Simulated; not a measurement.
# O2LiCr, PBE: a self-consistent calculation at fixed positions

Program: an electronic-structure code (development build), plane waves with its own PAW datasets. The cell matches entry 1532839 of the Crystallography Open Database, at 1.027 times its volume per atom.

## Input

Lengths are in Å, energies in eV and positions fractional. Keys for the starting density, mixing and convergence are left out.

```yaml
crystal:
  lattice:
    - [2.926915, 0.0, 0.0]
    - [-1.463457, 2.534783, 0.0]
    - [0.0, -1.689852, 4.853341]
  atoms:
    - { symbol: O, position: [0.2416, 0.4832, 0.7248] }
    - { symbol: O, position: [0.7584, 0.5168, 0.2752] }
    - { symbol: Li, position: [0.0, 0.0, 0.0] }
    - { symbol: Cr, position: [0.5, 0.0, 0.5] }
kpoints:
  mp_grid: { grid: [7, 7, 4], shift: [0.0, 0.5, 0.5] }
magnetization:
  spin_polarized: false
scf:
  occupations: { method: fermi_dirac, width: 0.0121 }
  lower_state_search: "off"
hamiltonian:
  pseudopotentials: { kind: paw }
  xc: pbe
basis:
  ecutwfc: 420
```

## Result

- Free energy: -4719.4627 eV per cell, -1179.8657 eV per atom (its zero depends on the PAW datasets)
- Energy extrapolated to zero smearing: -4719.4620 eV per cell
- Valence electrons: 29
- k-points at the start of the run: 56
- Spin: not polarised

Electrons near each atom are the smooth valence density's integral over a sphere (radii in Å: O 0.95, Li 1.40, Cr 1.40). The spheres may overlap, only waves up to 11 Å⁻¹ are summed, and the values aren't ionic charges.

| Atom | Electrons |
|---|---|
| O 1 | 5.71 |
| O 2 | 5.71 |
| Li 3 | 3.19 |
| Cr 4 | 14.11 |

Long-wave Fourier components of the smooth valence density, as its integral over the cell times exp(-iG·r), in electrons:

| h k l | d, Å | Re | Im |
|---|---|---|---|
| 0 0 1 | 4.853 | -11.0 | 0.00 |
| 0 1 -1 | 2.497 | -6.07 | 0.00 |
| 1 -1 0 | 2.497 | -6.07 | 0.00 |
| 1 0 0 | 2.497 | -6.07 | 0.00 |
| 0 0 2 | 2.427 | 2.39 | 0.00 |
| 0 1 0 | 2.394 | 2.10 | 0.00 |
| 1 -1 1 | 2.394 | 2.10 | 0.00 |
| 1 0 -1 | 2.394 | 2.10 | 0.00 |
| 0 1 -2 | 2.080 | 14.6 | 0.00 |
| 1 -1 -1 | 2.080 | 14.6 | 0.00 |
| 1 0 1 | 2.080 | 14.6 | 0.00 |
| 0 1 1 | 1.912 | -3.39 | 0.00 |
| 1 -1 2 | 1.912 | -3.39 | 0.00 |
| 1 0 -2 | 1.912 | -3.39 | 0.00 |

This state isn't known to be the ground state.
